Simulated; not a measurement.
# SeBSc3, a composed functional: a self-consistent calculation at fixed positions

Program: an electronic-structure code (development build), plane waves with its own PAW datasets. The cell is a known structure type with other elements put in, at an estimated volume. It was generated, and needn't be a real material.

## Input

Lengths are in Å, energies in eV and positions fractional. Keys for the starting density, mixing and convergence are left out.

```yaml
crystal:
  lattice:
    - [4.558906, 0.0, 0.0]
    - [0.0, 4.558906, 0.0]
    - [0.0, 0.0, 4.558906]
  atoms:
    - { symbol: Se, position: [0.0, 0.0, 0.0] }
    - { symbol: B, position: [0.5, 0.5, 0.5] }
    - { symbol: Sc, position: [0.0, 0.5, 0.5] }
    - { symbol: Sc, position: [0.5, 0.0, 0.5] }
    - { symbol: Sc, position: [0.5, 0.5, 0.0] }
kpoints:
  mp_grid: { grid: [4, 4, 4], shift: [0.0, 0.0, 0.0] }
magnetization:
  spin_polarized: false
scf:
  occupations: { method: cold, width: 0.0102 }
  lower_state_search: "off"
hamiltonian:
  pseudopotentials: { kind: paw }
  xc: { exchange: rpw86, correlation: lyp }
basis:
  ecutwfc: 420
```

## Result

- Free energy: -12133.4228 eV per cell, -2426.6846 eV per atom (its zero depends on the PAW datasets)
- Energy extrapolated to zero smearing: -12133.4227 eV per cell
- Valence electrons: 52
- k-points at the start of the run: 10
- Spin: not polarised

Electrons near each atom are the smooth valence density's integral over a sphere (radii in Å: Se 1.40, B 1.15, Sc 1.40). The spheres may overlap, only waves up to 11 Å⁻¹ are summed, and the values aren't ionic charges.

| Atom | Electrons |
|---|---|
| Se 1 | 14.96 |
| B 2 | 3.09 |
| Sc 3 | 9.74 |
| Sc 4 | 9.74 |
| Sc 5 | 9.74 |

Long-wave Fourier components of the smooth valence density, as its integral over the cell times exp(-iG·r), in electrons:

| h k l | d, Å | Re | Im |
|---|---|---|---|
| 0 0 1 | 4.559 | 2.47 | 0.00 |
| 0 1 0 | 4.559 | 2.47 | 0.00 |
| 1 0 0 | 4.559 | 2.47 | 0.00 |
| 0 1 1 | 3.224 | 6.55 | 0.00 |
| 0 1 -1 | 3.224 | 6.55 | 0.00 |
| 1 0 1 | 3.224 | 6.55 | 0.00 |
| 1 0 -1 | 3.224 | 6.55 | 0.00 |
| 1 1 0 | 3.224 | 6.55 | 0.00 |
| 1 -1 0 | 3.224 | 6.55 | 0.00 |
| 1 1 1 | 2.632 | 25.7 | 0.00 |
| 1 1 -1 | 2.632 | 25.7 | 0.00 |
| 1 -1 1 | 2.632 | 25.7 | 0.00 |
| 1 -1 -1 | 2.632 | 25.7 | 0.00 |
| 0 0 2 | 2.280 | 24.2 | 0.00 |

This state isn't known to be the ground state.
